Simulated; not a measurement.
# Al12C12Mg6, a composed functional: a self-consistent calculation at fixed positions

Program: an electronic-structure code (development build), plane waves with its own PAW datasets. The cell is a slab in vacuum. It was generated, and needn't be a real material.

## Input

Lengths are in Å, energies in eV and positions fractional. Keys for the starting density, mixing and convergence are left out.

```yaml
crystal:
  lattice:
    - [3.475218, 0.0, 0.0]
    - [-0.002478, 5.986816, 0.0]
    - [0.0, 0.0, 30.228219]
  atoms:
    - { symbol: Al, position: [0.366095, 0.359966, 0.048251] }
    - { symbol: Al, position: [0.857363, 0.387812, 0.148253] }
    - { symbol: Al, position: [0.519202, 0.367461, 0.249374] }
    - { symbol: Al, position: [0.912232, 0.302622, 0.350011] }
    - { symbol: Al, position: [0.432729, 0.389557, 0.452911] }
    - { symbol: Al, position: [0.907617, 0.359057, 0.549715] }
    - { symbol: Al, position: [0.936929, 0.608449, 0.08639] }
    - { symbol: Al, position: [0.480278, 0.647042, 0.185095] }
    - { symbol: Al, position: [0.85191, 0.620069, 0.280601] }
    - { symbol: Al, position: [0.355906, 0.639459, 0.38135] }
    - { symbol: Al, position: [0.898776, 0.629315, 0.482423] }
    - { symbol: Al, position: [0.430618, 0.623571, 0.57686] }
    - { symbol: C, position: [0.422478, 0.763568, 0.048466] }
    - { symbol: C, position: [0.915942, 0.737695, 0.142423] }
    - { symbol: C, position: [0.438228, 0.731472, 0.251546] }
    - { symbol: C, position: [0.942814, 0.701399, 0.351757] }
    - { symbol: C, position: [0.398377, 0.713737, 0.450747] }
    - { symbol: C, position: [0.891329, 0.730643, 0.539216] }
    - { symbol: C, position: [0.899503, 0.288969, 0.081295] }
    - { symbol: C, position: [0.38411, 0.254974, 0.185057] }
    - { symbol: C, position: [0.860125, 0.298123, 0.281466] }
    - { symbol: C, position: [0.442788, 0.254899, 0.371968] }
    - { symbol: C, position: [0.951126, 0.26584, 0.488258] }
    - { symbol: C, position: [0.401143, 0.272303, 0.589448] }
    - { symbol: Mg, position: [0.993081, 0.98621, 0.023709] }
    - { symbol: Mg, position: [0.493672, 0.040575, 0.115174] }
    - { symbol: Mg, position: [0.91132, 0.992905, 0.213775] }
    - { symbol: Mg, position: [0.353107, 0.041404, 0.316075] }
    - { symbol: Mg, position: [0.909515, 0.959863, 0.409169] }
    - { symbol: Mg, position: [0.442786, 0.031802, 0.517308] }
kpoints:
  mp_grid: { grid: [5, 3, 1], shift: [0.0, 0.5, 0.0] }
magnetization:
  spin_polarized: false
scf:
  occupations: { method: fermi_dirac }
  lower_state_search: "off"
hamiltonian:
  pseudopotentials: { kind: paw }
  xc: { exchange: { rpw86: 0.28, rpbe: 0.72 }, correlation: vwn5 }
basis:
  ecutwfc: 420
```

## Result

- Free energy: -21399.1945 eV per cell, -713.3065 eV per atom (its zero depends on the PAW datasets)
- Energy extrapolated to zero smearing: -21399.0797 eV per cell
- Valence electrons: 144
- k-points at the start of the run: 8
- Spin: not polarised

Electrons near each atom are the smooth valence density's integral over a sphere (radii in Å: Al 1.40, C 1.06, Mg 1.40). The spheres may overlap, only waves up to 11 Å⁻¹ are summed, and the values aren't ionic charges.

| Atom | Electrons |
|---|---|
| Al 1 | 2.48 |
| Al 2 | 2.78 |
| Al 3 | 3.54 |
| Al 4 | 3.16 |
| Al 5 | 2.68 |
| Al 6 | 2.78 |
| Al 7 | 3.11 |
| Al 8 | 2.61 |
| Al 9 | 3.14 |
| Al 10 | 2.98 |
| Al 11 | 3.23 |
| Al 12 | 2.31 |
| C 13 | 3.60 |
| C 14 | 3.91 |
| C 15 | 3.94 |
| C 16 | 3.95 |
| C 17 | 3.96 |
| C 18 | 3.89 |
| C 19 | 4.03 |
| C 20 | 3.76 |
| C 21 | 4.20 |
| C 22 | 3.99 |
| C 23 | 3.90 |
| C 24 | 3.48 |
| Mg 25 | 8.97 |
| Mg 26 | 8.97 |
| Mg 27 | 8.88 |
| Mg 28 | 9.09 |
| Mg 29 | 8.93 |
| Mg 30 | 8.91 |

Long-wave Fourier components of the smooth valence density, as its integral over the cell times exp(-iG·r), in electrons:

| h k l | d, Å | Re | Im |
|---|---|---|---|
| 0 0 1 | 30.228 | -19.7 | -70.0 |
| 0 0 2 | 15.114 | 17.7 | -12.6 |
| 0 0 3 | 10.076 | -9.55 | -10.5 |
| 0 0 4 | 7.557 | 6.00 | -18.7 |
| 0 0 5 | 6.046 | -3.06 | 0.99 |
| 0 1 0 | 5.987 | 30.5 | -3.42 |
| 0 1 1 | 5.873 | 2.04 | -15.6 |
| 0 1 -1 | 5.873 | 3.71 | 18.4 |
| 0 1 2 | 5.566 | 2.07 | 2.09 |
| 0 1 -2 | 5.566 | 9.33 | 3.65 |
| 0 1 3 | 5.147 | 5.55 | -6.99 |
| 0 1 -3 | 5.147 | -3.59 | 6.22 |
| 0 0 6 | 5.038 | 1.92 | -14.6 |
| 0 1 4 | 4.693 | -1.08 | 0.55 |

This state isn't known to be the ground state.
